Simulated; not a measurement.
# ZrN, a composed functional: a self-consistent calculation at fixed positions

Program: an electronic-structure code (development build), plane waves with its own PAW datasets. The cell is a known structure type with other elements put in, at an estimated volume. It was generated, and needn't be a real material.

## Input

Lengths are in Å, energies in eV and positions fractional. Keys for the starting density, mixing and convergence are left out.

```yaml
crystal:
  lattice:
    - [0.0, 2.148513, 2.148513]
    - [2.148513, 0.0, 2.148513]
    - [2.148513, 2.148513, 0.0]
  atoms:
    - { symbol: Zr, position: [0.0, 0.0, 0.0] }
    - { symbol: "N", position: [0.5, 0.5, 0.5] }
kpoints:
  mp_grid: { grid: [7, 7, 7], shift: [0.0, 0.0, 0.0] }
magnetization:
  spin_polarized: false
scf:
  occupations: { method: gaussian, width: 0.0421 }
  lower_state_search: "off"
hamiltonian:
  pseudopotentials: { kind: paw }
  xc: { exchange: r2scan, correlation: pbe }
basis:
  ecutwfc: 500
```

## Result

- Free energy: -4582.6309 eV per cell, -2291.3154 eV per atom (its zero depends on the PAW datasets)
- Energy extrapolated to zero smearing: -4582.6304 eV per cell
- Valence electrons: 17
- k-points at the start of the run: 20
- Spin: not polarised

Electrons near each atom are the smooth valence density's integral over a sphere (radii in Å: Zr 1.40, N 1.02). The spheres may overlap, only waves up to 11 Å⁻¹ are summed, and the values aren't ionic charges.

| Atom | Electrons |
|---|---|
| Zr 1 | 10.96 |
| N 2 | 5.33 |

Long-wave Fourier components of the smooth valence density, as its integral over the cell times exp(-iG·r), in electrons:

| h k l | d, Å | Re | Im |
|---|---|---|---|
| 0 0 1 | 2.481 | 1.72 | 0.00 |
| 0 1 0 | 2.481 | 1.72 | 0.00 |
| 1 0 0 | 2.481 | 1.72 | 0.00 |
| 1 1 1 | 2.481 | 1.72 | 0.00 |
| 0 1 1 | 2.148 | 6.10 | 0.00 |
| 1 0 1 | 2.148 | 6.10 | 0.00 |
| 1 1 0 | 2.148 | 6.10 | 0.00 |
| 0 1 -1 | 1.519 | 2.56 | 0.00 |
| 1 0 -1 | 1.519 | 2.56 | 0.00 |
| 1 1 2 | 1.519 | 2.56 | 0.00 |
| 1 -1 0 | 1.519 | 2.56 | 0.00 |
| 1 2 1 | 1.519 | 2.56 | 0.00 |
| 2 1 1 | 1.519 | 2.56 | 0.00 |
| 0 1 2 | 1.296 | 0.07 | 0.00 |

This state isn't known to be the ground state.
